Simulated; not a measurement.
# I2Li2O4F4, PBE with spin-orbit coupling: a self-consistent calculation at fixed positions

Program: an electronic-structure code (development build), plane waves with its own PAW datasets. The cell is a known structure type with other elements put in, at an estimated volume. It was generated, and needn't be a real material.

## Input

Lengths are in Å, energies in eV and positions fractional. Keys for the starting density, mixing and convergence are left out.

```yaml
crystal:
  lattice:
    - [3.332623, 3.498468, 0.0]
    - [3.332623, -3.498468, 0.0]
    - [0.0, 0.0, -7.070816]
  atoms:
    - { symbol: I, position: [0.53831, 0.46169, 0.75] }
    - { symbol: I, position: [0.46169, 0.53831, 0.25] }
    - { symbol: Li, position: [0.0, 0.0, 0.0] }
    - { symbol: Li, position: [0.0, 0.0, 0.5] }
    - { symbol: O, position: [0.6881, 0.3119, 0.9388] }
    - { symbol: O, position: [0.3119, 0.6881, 0.4388] }
    - { symbol: O, position: [0.3119, 0.6881, 0.0612] }
    - { symbol: O, position: [0.6881, 0.3119, 0.5612] }
    - { symbol: F, position: [0.248, 0.1736, 0.75] }
    - { symbol: F, position: [0.752, 0.8264, 0.25] }
    - { symbol: F, position: [0.1736, 0.248, 0.25] }
    - { symbol: F, position: [0.8264, 0.752, 0.75] }
kpoints:
  mp_grid: { grid: [4, 4, 3], shift: [0.0, 0.0, 0.0] }
magnetization:
  noncollinear: true
  spin_orbit: true
scf:
  occupations: { method: fermi_dirac }
hamiltonian:
  pseudopotentials: { kind: paw_fr }
  xc: pbe
basis:
  ecutwfc: 420
```

## Result

- Free energy: -20938.5742 eV per cell, -1744.8812 eV per atom (its zero depends on the PAW datasets)
- Energy extrapolated to zero smearing: -20938.5742 eV per cell
- Valence electrons: 92
- k-points at the start of the run: 14
- Spin: spinor wavefunctions, with every site's spin moment under 0.01 μB

Electrons near each atom are the smooth valence density's integral over a sphere (radii in Å: I 1.40, Li 1.40, O 0.95, F 0.96). The spheres may overlap, only waves up to 11 Å⁻¹ are summed, and the values aren't ionic charges.

| Atom | Electrons |
|---|---|
| I 1 | 16.74 |
| I 2 | 16.74 |
| Li 3 | 2.57 |
| Li 4 | 2.57 |
| O 5 | 5.88 |
| O 6 | 5.88 |
| O 7 | 5.88 |
| O 8 | 5.88 |
| F 9 | 6.77 |
| F 10 | 6.77 |
| F 11 | 6.77 |
| F 12 | 6.77 |

Long-wave Fourier components of the smooth valence density, as its integral over the cell times exp(-iG·r), in electrons:

| h k l | d, Å | Re | Im |
|---|---|---|---|
| 0 1 0 | 4.826 | -23.2 | 0.00 |
| 1 0 0 | 4.826 | -23.2 | 0.00 |
| 0 1 1 | 3.986 | 11.4 | 0.00 |
| 0 1 -1 | 3.986 | -11.4 | 0.00 |
| 1 0 1 | 3.986 | -11.4 | 0.00 |
| 1 0 -1 | 3.986 | 11.4 | 0.00 |
| 0 0 2 | 3.535 | -27.6 | 0.00 |
| 1 -1 0 | 3.498 | 30.1 | 0.00 |
| 1 1 0 | 3.333 | 24.2 | 0.00 |
| 1 -1 1 | 3.136 | 24.1 | 0.00 |
| 1 -1 -1 | 3.136 | -24.1 | 0.00 |
| 0 1 2 | 2.852 | 12.1 | 0.00 |
| 0 1 -2 | 2.852 | 12.1 | 0.00 |
| 1 0 2 | 2.852 | 12.1 | 0.00 |

This state isn't known to be the ground state.
